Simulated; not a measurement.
# TaCuN2, PBE: a self-consistent calculation at fixed positions

Program: an electronic-structure code (development build), plane waves with its own PAW datasets. The cell matches entry 4030363 of the Crystallography Open Database, at 0.995 times its volume per atom.

## Input

Lengths are in Å, energies in eV and positions fractional. Keys for the starting density, mixing and convergence are left out.

```yaml
crystal:
  lattice:
    - [1.56552, 0.90385816, 5.80347648]
    - [-1.56552, 0.90385816, 5.80347648]
    - [0.0, -1.80770634, 5.80347648]
  atoms:
    - { symbol: Ta, position: [0.5, 0.5, 0.5] }
    - { symbol: Cu, position: [0.0, 0.0, 0.0] }
    - { symbol: "N", position: [0.119, 0.119, 0.119] }
    - { symbol: "N", position: [0.881, 0.881, 0.881] }
kpoints:
  mp_grid: { grid: [7, 7, 7], shift: [0.5, 0.5, 0.5] }
magnetization:
  spin_polarized: false
scf:
  occupations: { method: fermi_dirac, width: 0.0191 }
  lower_state_search: "off"
hamiltonian:
  pseudopotentials: { kind: paw }
  xc: pbe
basis:
  ecutwfc: 420
```

## Result

- Free energy: -17325.9614 eV per cell, -4331.4904 eV per atom (its zero depends on the PAW datasets)
- Energy extrapolated to zero smearing: -17325.9614 eV per cell
- Valence electrons: 42
- k-points at the start of the run: 44
- Spin: not polarised

Electrons near each atom are the smooth valence density's integral over a sphere (radii in Å: Ta 1.40, Cu 1.40, N 1.02). The spheres may overlap, only waves up to 11 Å⁻¹ are summed, and the values aren't ionic charges.

| Atom | Electrons |
|---|---|
| Ta 1 | 12.24 |
| Cu 2 | 18.36 |
| N 3 | 5.22 |
| N 4 | 5.22 |

Long-wave Fourier components of the smooth valence density, as its integral over the cell times exp(-iG·r), in electrons:

| h k l | d, Å | Re | Im |
|---|---|---|---|
| 1 1 1 | 5.803 | 1.33 | 0.00 |
| 2 2 2 | 2.902 | 19.1 | 0.00 |
| 1 0 0 | 2.679 | 12.8 | 0.00 |
| 0 0 1 | 2.679 | 12.8 | 0.00 |
| 0 1 0 | 2.679 | 12.8 | 0.00 |
| 1 0 1 | 2.589 | 19.3 | 0.00 |
| 0 1 1 | 2.589 | 19.3 | 0.00 |
| 1 1 0 | 2.589 | 19.3 | 0.00 |
| 2 1 1 | 2.301 | 11.9 | 0.00 |
| 1 1 2 | 2.301 | 11.9 | 0.00 |
| 1 2 1 | 2.301 | 11.9 | 0.00 |
| 2 1 2 | 2.139 | 4.05 | 0.00 |
| 1 2 2 | 2.139 | 4.05 | 0.00 |
| 2 2 1 | 2.139 | 4.05 | 0.00 |

This state isn't known to be the ground state.
